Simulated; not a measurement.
# EuSmS2, r2SCAN with spin-orbit coupling: a self-consistent calculation at fixed positions

Program: an electronic-structure code (development build), plane waves with its own PAW datasets. The cell is a known structure type with other elements put in, then strained and with its atoms displaced. It was generated, and needn't be a real material.

## Input

Lengths are in Å, energies in eV and positions fractional. Keys for the starting density, mixing and convergence are left out.

```yaml
crystal:
  lattice:
    - [4.208791, 0.110198, 0.090237]
    - [-2.008961, 3.4631, 0.015492]
    - [-1.912422, 1.241853, 7.111105]
  atoms:
    - { symbol: Eu, position: [0.52815, 0.507874, 0.508654], spin: 7, spin_axis: [-0.25609, 0.1663, 0.95224] }
    - { symbol: Sm, position: [0.008924, 0.018584, 0.001135], spin: 5, spin_axis: [-0.25609, 0.1663, 0.95224] }
    - { symbol: S, position: [0.257152, 0.764989, 0.706708] }
    - { symbol: S, position: [0.766416, 0.22048, 0.294904] }
kpoints:
  mp_grid: { grid: [5, 5, 3], shift: [0.0, 0.0, 0.0] }
magnetization:
  noncollinear: true
  spin_orbit: true
scf:
  occupations: { method: fermi_dirac, width: 0.0212 }
hamiltonian:
  pseudopotentials: { kind: paw_fr }
  xc: r2scan
basis:
  ecutwfc: 500
```

## Result

- Free energy: -18822.8326 eV per cell, -4705.7082 eV per atom (its zero depends on the PAW datasets)
- Energy extrapolated to zero smearing: -18822.8299 eV per cell
- Valence electrons: 45
- k-points at the start of the run: 75
- Spin: spinor wavefunctions
- Total spin moment of the cell: about (-3.3, 2.2, 12.3) μB

Electrons near each atom are the smooth valence density's integral over a sphere (radii in Å: Eu 1.40, Sm 1.40, S 1.32). The spheres may overlap, only waves up to 11 Å⁻¹ are summed, and the values aren't ionic charges. The spin moments are the program's own, under a smooth weight round each atom that overlaps its neighbours', so an atom can show some of a neighbour's spin and they needn't add up to the total.

| Atom | Electrons | Spin moment (x, y, z), μB |
|---|---|---|
| Eu 1 | 14.89 | -1.62, 1.06, 6.04 |
| Sm 2 | 13.68 | -1.41, 0.92, 5.24 |
| S 3 | 5.43 | 0.01, -0.01, -0.03 |
| S 4 | 5.41 | 0.01, -0.01, -0.04 |

Long-wave Fourier components of the smooth valence density, as its integral over the cell times exp(-iG·r), in electrons:

| h k l | d, Å | Re | Im |
|---|---|---|---|
| 0 0 1 | 7.128 | -3.96 | 0.72 |
| 1 0 0 | 3.672 | -0.62 | 1.41 |
| 0 0 2 | 3.564 | 15.2 | -1.29 |
| 1 -1 -1 | 3.468 | -0.25 | 1.39 |
| 0 1 0 | 3.449 | -0.10 | -0.57 |
| 1 0 -1 | 3.432 | 14.2 | -1.36 |
| 0 1 1 | 3.371 | 13.9 | -2.59 |
| 1 -1 0 | 3.368 | 14.0 | 0.00 |
| 1 0 1 | 3.119 | 24.5 | -3.33 |
| 1 -1 -2 | 2.918 | 22.8 | -0.07 |
| 0 1 -1 | 2.893 | 22.5 | -0.64 |
| 0 1 2 | 2.760 | 0.95 | 0.43 |
| 1 -1 1 | 2.746 | 1.15 | 1.82 |
| 1 0 -2 | 2.722 | 1.33 | 0.14 |

This state isn't known to be the ground state. An open f shell has many self-consistent states, and a run often ends in a higher one.
